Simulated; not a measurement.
# Hf4AuC4, r2SCAN: a self-consistent calculation at fixed positions

Program: an electronic-structure code (development build), plane waves with its own PAW datasets. The cell is a known structure type with other elements put in, then strained and with its atoms displaced. It was generated, and needn't be a real material.

## Input

Lengths are in Å, energies in eV and positions fractional. Keys for the starting density, mixing and convergence are left out.

```yaml
crystal:
  lattice:
    - [0.026183, 3.517581, -0.053663]
    - [4.450787, -1.724944, -0.066928]
    - [-1.57946, 1.861953, -7.86036]
  atoms:
    - { symbol: Hf, position: [0.142154, 0.848436, 0.61461] }
    - { symbol: Hf, position: [0.929133, 0.188657, 0.354225] }
    - { symbol: Hf, position: [0.894572, 0.354419, 0.83437] }
    - { symbol: Hf, position: [0.222051, 0.628417, 0.138102] }
    - { symbol: Au, position: [0.018912, 0.038159, 0.028697] }
    - { symbol: C, position: [0.399108, 0.350595, 0.620877] }
    - { symbol: C, position: [0.630428, 0.583419, 0.35979] }
    - { symbol: C, position: [0.523737, 0.768505, 0.841107] }
    - { symbol: C, position: [0.580866, 0.218069, 0.171067] }
kpoints:
  mp_grid: { grid: [6, 4, 3], shift: [0.5, 0.5, 0.0] }
magnetization:
  spin_polarized: false
scf:
  occupations: { method: fermi_dirac }
  lower_state_search: "off"
hamiltonian:
  pseudopotentials: { kind: paw }
  xc: r2scan
basis:
  ecutwfc: 500
```

## Result

- Free energy: -77097.9007 eV per cell, -8566.4334 eV per atom (its zero depends on the PAW datasets)
- Energy extrapolated to zero smearing: -77097.8388 eV per cell
- Valence electrons: 139
- k-points at the start of the run: 36
- Spin: not polarised

Electrons near each atom are the smooth valence density's integral over a sphere (radii in Å: Hf 1.40, Au 1.40, C 1.06). The spheres may overlap, only waves up to 11 Å⁻¹ are summed, and the values aren't ionic charges.

| Atom | Electrons |
|---|---|
| Hf 1 | 23.94 |
| Hf 2 | 24.21 |
| Hf 3 | 24.22 |
| Hf 4 | 24.26 |
| Au 5 | 18.55 |
| C 6 | 3.62 |
| C 7 | 3.54 |
| C 8 | 3.55 |
| C 9 | 3.88 |

Long-wave Fourier components of the smooth valence density, as its integral over the cell times exp(-iG·r), in electrons:

| h k l | d, Å | Re | Im |
|---|---|---|---|
| 0 0 1 | 7.863 | 11.0 | -4.40 |
| 0 1 0 | 4.392 | 3.57 | -8.36 |
| 0 1 -1 | 4.165 | -8.47 | -1.71 |
| 0 0 2 | 3.931 | -5.81 | -7.67 |
| 0 1 1 | 3.572 | -14.8 | -1.91 |
| 1 0 0 | 3.244 | 49.5 | -12.6 |
| 1 -1 1 | 3.235 | 20.0 | 6.98 |
| 0 1 -2 | 3.231 | -29.6 | 14.6 |
| 1 0 1 | 3.193 | -1.62 | 1.11 |
| 1 -1 0 | 3.118 | -22.8 | 15.7 |
| 1 -1 2 | 2.880 | -9.01 | -8.32 |
| 1 0 -1 | 2.836 | 7.11 | -2.65 |
| 1 0 2 | 2.737 | -43.9 | 0.66 |
| 0 1 2 | 2.699 | 58.7 | 2.21 |

This state isn't known to be the ground state.
